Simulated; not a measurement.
# F4Au2I2, HSE06: a self-consistent calculation at fixed positions

Program: an electronic-structure code (development build), plane waves with its own PAW datasets. The cell is a known structure type with other elements put in, at an estimated volume. It was generated, and needn't be a real material.

## Input

Lengths are in Å, energies in eV and positions fractional. Keys for the starting density, mixing and convergence are left out.

```yaml
crystal:
  lattice:
    - [3.500531, 0.0, 0.0]
    - [0.0, 10.856306, 0.0]
    - [0.0, 0.0, 4.09172]
  atoms:
    - { symbol: F, position: [0.5, 0.08158, 0.19745] }
    - { symbol: F, position: [0.5, 0.41842, 0.19745] }
    - { symbol: F, position: [0.5, 0.91842, 0.80255] }
    - { symbol: F, position: [0.5, 0.58158, 0.80255] }
    - { symbol: Au, position: [0.0, 0.0, 0.5] }
    - { symbol: Au, position: [0.0, 0.5, 0.5] }
    - { symbol: I, position: [0.0, 0.25, 0.73103] }
    - { symbol: I, position: [0.0, 0.75, 0.26897] }
kpoints:
  mp_grid: { grid: [4, 1, 3], shift: [0, 0, 0] }
magnetization:
  spin_polarized: false
scf:
  occupations: { method: fermi_dirac }
hamiltonian:
  pseudopotentials: { kind: paw }
  xc: hse06
basis:
  ecutwfc: 420
```

## Result

The hybrid ran on the mesh above. Its free energy and density were then corrected to a 5×2×5 mesh, by adding the change that a PBE run showed between the two meshes.

- Free energy: -44562.2597 eV per cell, -5570.2825 eV per atom (its zero depends on the PAW datasets)
- Valence electrons: 100
- k-points at the start of the run: 6
- Spin: not polarised

Electrons near each atom are the smooth valence density's integral over a sphere (radii in Å: F 0.96, Au 1.40, I 1.40). The spheres may overlap, only waves up to 11 Å⁻¹ are summed, and the values aren't ionic charges.

| Atom | Electrons |
|---|---|
| F 1 | 6.63 |
| F 2 | 6.63 |
| F 3 | 6.63 |
| F 4 | 6.63 |
| Au 5 | 17.49 |
| Au 6 | 17.49 |
| I 7 | 14.83 |
| I 8 | 14.83 |

Long-wave Fourier components of the smooth valence density, as its integral over the cell times exp(-iG·r), in electrons:

| h k l | d, Å | Re | Im |
|---|---|---|---|
| 0 2 0 | 5.428 | 17.6 | 0.00 |
| 0 0 1 | 4.092 | -23.5 | 0.00 |
| 0 1 1 | 3.829 | 12.2 | 0.00 |
| 0 1 -1 | 3.829 | -12.2 | 0.00 |
| 1 0 0 | 3.501 | 25.1 | 0.00 |
| 0 2 1 | 3.267 | -18.5 | 0.00 |
| 0 2 -1 | 3.267 | -18.5 | 0.00 |
| 1 2 0 | 2.942 | -8.06 | 0.00 |
| 1 -2 0 | 2.942 | -8.06 | 0.00 |
| 0 4 0 | 2.714 | 30.0 | 0.00 |
| 0 3 1 | 2.711 | -37.5 | 0.00 |
| 0 3 -1 | 2.711 | 37.5 | 0.00 |
| 1 0 1 | 2.660 | -29.7 | 0.00 |
| 1 0 -1 | 2.660 | -29.7 | 0.00 |

This state isn't known to be the ground state.
